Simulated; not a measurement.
# Li4Sn2Cu2, PBEsol: a self-consistent calculation at fixed positions

Program: an electronic-structure code (development build), plane waves with its own PAW datasets. The cell is a known structure type with other elements put in, at an estimated volume. It was generated, and needn't be a real material.

## Input

Lengths are in Å, energies in eV and positions fractional. Keys for the starting density, mixing and convergence are left out.

```yaml
crystal:
  lattice:
    - [3.026362, 3.026362, 6.052724]
    - [6.052724, 3.026362, 3.026362]
    - [3.026362, 6.052724, 3.026362]
  atoms:
    - { symbol: Li, position: [0.125, 0.125, 0.125] }
    - { symbol: Li, position: [0.625, 0.625, 0.625] }
    - { symbol: Li, position: [0.375, 0.375, 0.375] }
    - { symbol: Li, position: [0.875, 0.875, 0.875] }
    - { symbol: Sn, position: [0.25, 0.25, 0.25] }
    - { symbol: Sn, position: [0.75, 0.75, 0.75] }
    - { symbol: Cu, position: [0.0, 0.0, 0.0] }
    - { symbol: Cu, position: [0.5, 0.5, 0.5] }
kpoints:
  mp_grid: { grid: [5, 5, 5], shift: [0.0, 0.0, 0.0] }
magnetization:
  spin_polarized: true
  magnetic_field: -10.12
scf:
  occupations: { method: fermi_dirac }
hamiltonian:
  pseudopotentials: { kind: paw }
  xc: pbesol
basis:
  ecutwfc: 420
```

## Result

- Free energy: -25890.5284 eV per cell, -3236.3160 eV per atom (its zero depends on the PAW datasets)
- Energy extrapolated to zero smearing: -25890.4871 eV per cell
- Valence electrons: 78
- k-points at the start of the run: 19
- Spin: collinear, with every site's spin moment under 0.01 μB

Electrons near each atom are the smooth valence density's integral over a sphere (radii in Å: Li 1.40, Sn 1.40, Cu 1.40). The spheres may overlap, only waves up to 11 Å⁻¹ are summed, and the values aren't ionic charges.

| Atom | Electrons |
|---|---|
| Li 1 | 3.26 |
| Li 2 | 3.26 |
| Li 3 | 3.26 |
| Li 4 | 3.26 |
| Sn 5 | 12.39 |
| Sn 6 | 12.39 |
| Cu 7 | 18.43 |
| Cu 8 | 18.43 |

Long-wave Fourier components of the smooth valence density, as the integral over the cell of the density times exp(-iG·r), in electrons:

| h k l | d, Å | Re | Im |
|---|---|---|---|
| 0 1 1 | 3.494 | 12.6 | 0.00 |
| 1 0 1 | 3.494 | 12.6 | 0.00 |
| 1 1 0 | 3.494 | 12.6 | 0.00 |
| 2 2 2 | 3.494 | 12.6 | 0.00 |
| 1 1 2 | 3.026 | 38.0 | 0.00 |
| 1 2 1 | 3.026 | 38.0 | 0.00 |
| 2 1 1 | 3.026 | 38.0 | 0.00 |
| 2 3 3 | 2.140 | 41.3 | 0.00 |
| 3 2 3 | 2.140 | 41.3 | 0.00 |
| 0 1 -1 | 2.140 | 41.3 | 0.00 |
| 1 -1 0 | 2.140 | 41.3 | 0.00 |
| 3 3 2 | 2.140 | 41.3 | 0.00 |
| 1 0 -1 | 2.140 | 41.3 | 0.00 |
| 3 3 4 | 1.825 | 11.9 | 0.00 |

This state isn't known to be the ground state.
